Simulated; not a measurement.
# F6MnRb2K, a composed functional: a self-consistent calculation at fixed positions

Program: an electronic-structure code (development build), plane waves with its own PAW datasets. The cell is a known structure type with other elements put in, at an estimated volume. It was generated, and needn't be a real material.

## Input

Lengths are in Å, energies in eV and positions fractional. Keys for the starting density, mixing and convergence are left out.

```yaml
crystal:
  lattice:
    - [0.0, 6.023975, 0.0]
    - [6.023975, 0.0, 0.0]
    - [3.011988, 3.011988, -4.409774]
  atoms:
    - { symbol: F, position: [0.231, 0.231, 0.538] }
    - { symbol: F, position: [0.769, 0.769, 0.462] }
    - { symbol: Mn, position: [0.0, 0.0, 0.0] }
    - { symbol: Rb, position: [0.75, 0.25, 0.5] }
    - { symbol: Rb, position: [0.25, 0.75, 0.5] }
    - { symbol: F, position: [0.221, 0.221, 0.0] }
    - { symbol: F, position: [0.221, 0.779, 0.0] }
    - { symbol: F, position: [0.779, 0.779, 0.0] }
    - { symbol: F, position: [0.779, 0.221, 0.0] }
    - { symbol: K, position: [0.5, 0.5, 0.0] }
kpoints:
  mp_grid: { grid: [2, 2, 3], shift: [0, 0, 0] }
magnetization:
  spin_polarized: false
scf:
  occupations: { method: fermi_dirac }
hamiltonian:
  pseudopotentials: { kind: paw }
  xc:
    exchange: pbe
    correlation: pbe
    exx: [{ coeff: 0.246, omega: 0.416 }, { coeff: 0.061 }]
basis:
  ecutwfc: 420
```

## Result

The hybrid ran on the mesh above. Its free energy and density were then corrected to a 4×4×4 mesh, by adding the change that a PBE run showed between the two meshes.

- Free energy: -16832.8025 eV per cell, -1683.2802 eV per atom (its zero depends on the PAW datasets)
- Valence electrons: 84
- k-points at the start of the run: 6
- Spin: not polarised

Electrons near each atom are the smooth valence density's integral over a sphere (radii in Å: F 0.96, Mn 1.40, Rb 1.40, K 1.40). The spheres may overlap, only waves up to 11 Å⁻¹ are summed, and the values aren't ionic charges.

| Atom | Electrons |
|---|---|
| F 1 | 6.74 |
| F 2 | 6.74 |
| Mn 3 | 15.29 |
| Rb 4 | 7.46 |
| Rb 5 | 7.46 |
| F 6 | 6.76 |
| F 7 | 6.76 |
| F 8 | 6.76 |
| F 9 | 6.76 |
| K 10 | 8.04 |

Long-wave Fourier components of the smooth valence density, as its integral over the cell times exp(-iG·r), in electrons:

| h k l | d, Å | Re | Im |
|---|---|---|---|
| 0 1 0 | 4.974 | 11.9 | 0.00 |
| 1 0 0 | 4.974 | 11.9 | 0.00 |
| 0 1 1 | 4.974 | 11.9 | 0.00 |
| 1 0 1 | 4.974 | 11.9 | 0.00 |
| 0 0 1 | 4.410 | 19.6 | 0.00 |
| 1 -1 0 | 4.260 | 20.3 | 0.00 |
| 1 1 1 | 4.260 | 20.3 | 0.00 |
| 1 1 0 | 3.064 | 13.8 | 0.00 |
| 1 -1 1 | 3.064 | 13.8 | 0.00 |
| 1 -1 -1 | 3.064 | 13.8 | 0.00 |
| 1 1 2 | 3.064 | 13.8 | 0.00 |
| 0 2 1 | 3.012 | 14.2 | 0.00 |
| 2 0 1 | 3.012 | 14.2 | 0.00 |
| 0 1 2 | 2.642 | 4.91 | 0.00 |

This state isn't known to be the ground state.
